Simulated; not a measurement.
# O2Te4Ga4, PBE: a self-consistent calculation at fixed positions

Program: an electronic-structure code (development build), plane waves with its own PAW datasets. The cell is a known structure type with other elements put in, at an estimated volume. It was generated, and needn't be a real material.

## Input

Lengths are in Å, energies in eV and positions fractional. Keys for the starting density, mixing and convergence are left out.

```yaml
crystal:
  lattice:
    - [5.221404, 4.536151, 0.0]
    - [5.221404, -4.536151, 0.0]
    - [0.783424, 0.0, -5.645868]
  atoms:
    - { symbol: O, position: [0.392, 0.392, 0.697] }
    - { symbol: O, position: [0.608, 0.608, 0.303] }
    - { symbol: Te, position: [0.854, 0.496, 0.801] }
    - { symbol: Te, position: [0.504, 0.146, 0.199] }
    - { symbol: Te, position: [0.146, 0.504, 0.199] }
    - { symbol: Te, position: [0.496, 0.854, 0.801] }
    - { symbol: Ga, position: [0.2964, 0.7036, 0.5] }
    - { symbol: Ga, position: [0.7036, 0.2964, 0.5] }
    - { symbol: Ga, position: [0.2167, 0.2167, 0.9857] }
    - { symbol: Ga, position: [0.7833, 0.7833, 0.0143] }
kpoints:
  mp_grid: { grid: [3, 3, 3], shift: [0.5, 0.5, 0.5] }
magnetization:
  spin_polarized: false
scf:
  occupations: { method: fermi_dirac }
  lower_state_search: "off"
hamiltonian:
  pseudopotentials: { kind: paw }
  xc: pbe
basis:
  ecutwfc: 420
```

## Result

- Free energy: -44179.0860 eV per cell, -4417.9086 eV per atom (its zero depends on the PAW datasets)
- Energy extrapolated to zero smearing: -44178.9436 eV per cell
- Valence electrons: 128
- k-points at the start of the run: 10
- Spin: not polarised

Electrons near each atom are the smooth valence density's integral over a sphere (radii in Å: O 0.95, Te 1.40, Ga 1.40). The spheres may overlap, only waves up to 11 Å⁻¹ are summed, and the values aren't ionic charges.

| Atom | Electrons |
|---|---|
| O 1 | 5.41 |
| O 2 | 5.41 |
| Te 3 | 14.12 |
| Te 4 | 14.12 |
| Te 5 | 14.12 |
| Te 6 | 14.12 |
| Ga 7 | 11.74 |
| Ga 8 | 11.74 |
| Ga 9 | 12.12 |
| Ga 10 | 12.12 |

Long-wave Fourier components of the smooth valence density, as its integral over the cell times exp(-iG·r), in electrons:

| h k l | d, Å | Re | Im |
|---|---|---|---|
| 0 1 0 | 6.821 | -22.0 | 0.00 |
| 1 0 0 | 6.821 | -22.0 | 0.00 |
| 0 0 1 | 5.646 | 13.2 | 0.00 |
| 1 1 0 | 5.172 | -26.4 | 0.00 |
| 0 1 1 | 4.557 | 0.60 | 0.00 |
| 1 0 1 | 4.557 | 0.60 | 0.00 |
| 1 -1 0 | 4.536 | -16.6 | 0.00 |
| 0 1 -1 | 4.168 | 19.1 | 0.00 |
| 1 0 -1 | 4.168 | 19.1 | 0.00 |
| 1 1 1 | 4.105 | -22.0 | 0.00 |
| 1 1 -1 | 3.577 | -70.3 | 0.00 |
| 1 -1 1 | 3.536 | 24.2 | 0.00 |
| 1 -1 -1 | 3.536 | 24.2 | 0.00 |
| 0 2 0 | 3.410 | -16.3 | 0.00 |

This state isn't known to be the ground state.
